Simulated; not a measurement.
# O6Sr5HB2P2, PBE: a self-consistent calculation at fixed positions

Program: an electronic-structure code (development build), plane waves with its own PAW datasets. The cell is a crystal's, with a point defect. It was generated, and needn't be a real material.

## Input

Lengths are in Å, energies in eV and positions fractional. Keys for the starting density, mixing and convergence are left out.

```yaml
crystal:
  lattice:
    - [4.901124, -0.05104, 0.013373]
    - [-2.494764, 4.520002, -0.062451]
    - [0.032311, -0.155571, 12.236805]
  atoms:
    - { symbol: O, position: [0.50962, 0.003899, 0.247083] }
    - { symbol: O, position: [0.52107, 0.528134, 0.756683] }
    - { symbol: O, position: [0.010066, 0.495111, 0.26403] }
    - { symbol: O, position: [0.501558, 0.952183, 0.75075] }
    - { symbol: O, position: [0.532773, 0.478569, 0.257415] }
    - { symbol: O, position: [0.022648, 0.502106, 0.764283] }
    - { symbol: Sr, position: [0.956604, 0.964627, 0.257822] }
    - { symbol: Sr, position: [0.98708, 0.996072, 0.760577] }
    - { symbol: Sr, position: [0.336728, 0.657987, 0.100215] }
    - { symbol: Sr, position: [0.692331, 0.312917, 0.589574] }
    - { symbol: H, position: [0.31763, 0.689604, 0.401191] }
    - { symbol: Sr, position: [0.653646, 0.351583, 0.9165] }
    - { symbol: B, position: [0.3536, 0.676986, 0.742775] }
    - { symbol: B, position: [0.643946, 0.304138, 0.228807] }
    - { symbol: P, position: [0.987152, 0.999303, 0.000682] }
    - { symbol: P, position: [0.992553, 0.984925, 0.493754] }
kpoints:
  mp_grid: { grid: [4, 4, 2], shift: [0.0, 0.5, 0.0] }
magnetization:
  spin_polarized: false
scf:
  occupations: { method: fermi_dirac }
  lower_state_search: "off"
hamiltonian:
  pseudopotentials: { kind: paw }
  xc: pbe
basis:
  ecutwfc: 420
```

## Result

- Free energy: -22976.0201 eV per cell, -1436.0013 eV per atom (its zero depends on the PAW datasets)
- Energy extrapolated to zero smearing: -22975.9240 eV per cell
- Valence electrons: 103
- k-points at the start of the run: 16
- Spin: not polarised

Electrons near each atom are the smooth valence density's integral over a sphere (radii in Å: O 0.95, Sr 1.40, H 0.66, B 1.15, P 1.39). The spheres may overlap, only waves up to 11 Å⁻¹ are summed, and the values aren't ionic charges.

| Atom | Electrons |
|---|---|
| O 1 | 5.88 |
| O 2 | 5.91 |
| O 3 | 5.63 |
| O 4 | 6.05 |
| O 5 | 5.90 |
| O 6 | 5.84 |
| Sr 7 | 8.23 |
| Sr 8 | 8.27 |
| Sr 9 | 8.17 |
| Sr 10 | 8.04 |
| H 11 | 0.38 |
| Sr 12 | 8.13 |
| B 13 | 5.82 |
| B 14 | 5.03 |
| P 15 | 4.50 |
| P 16 | 4.19 |

Long-wave Fourier components of the smooth valence density, as its integral over the cell times exp(-iG·r), in electrons:

| h k l | d, Å | Re | Im |
|---|---|---|---|
| 0 0 1 | 12.234 | 7.52 | 3.37 |
| 0 0 2 | 6.117 | -36.3 | -2.72 |
| 0 1 0 | 4.493 | -2.83 | -1.68 |
| 1 -1 0 | 4.339 | -2.98 | -1.81 |
| 1 0 0 | 4.266 | -3.17 | 8.84 |
| 0 1 -1 | 4.252 | -7.21 | 5.24 |
| 0 1 1 | 4.184 | 0.29 | 2.33 |
| 1 -1 1 | 4.111 | 2.66 | 1.97 |
| 0 0 3 | 4.078 | -2.03 | 5.27 |
| 1 -1 -1 | 4.068 | -1.99 | 3.77 |
| 1 0 -1 | 4.038 | 0.81 | -3.08 |
| 1 0 1 | 4.019 | -7.75 | -4.84 |
| 0 1 -2 | 3.665 | -1.27 | -6.03 |
| 0 1 2 | 3.579 | 4.29 | -4.81 |

This state isn't known to be the ground state.
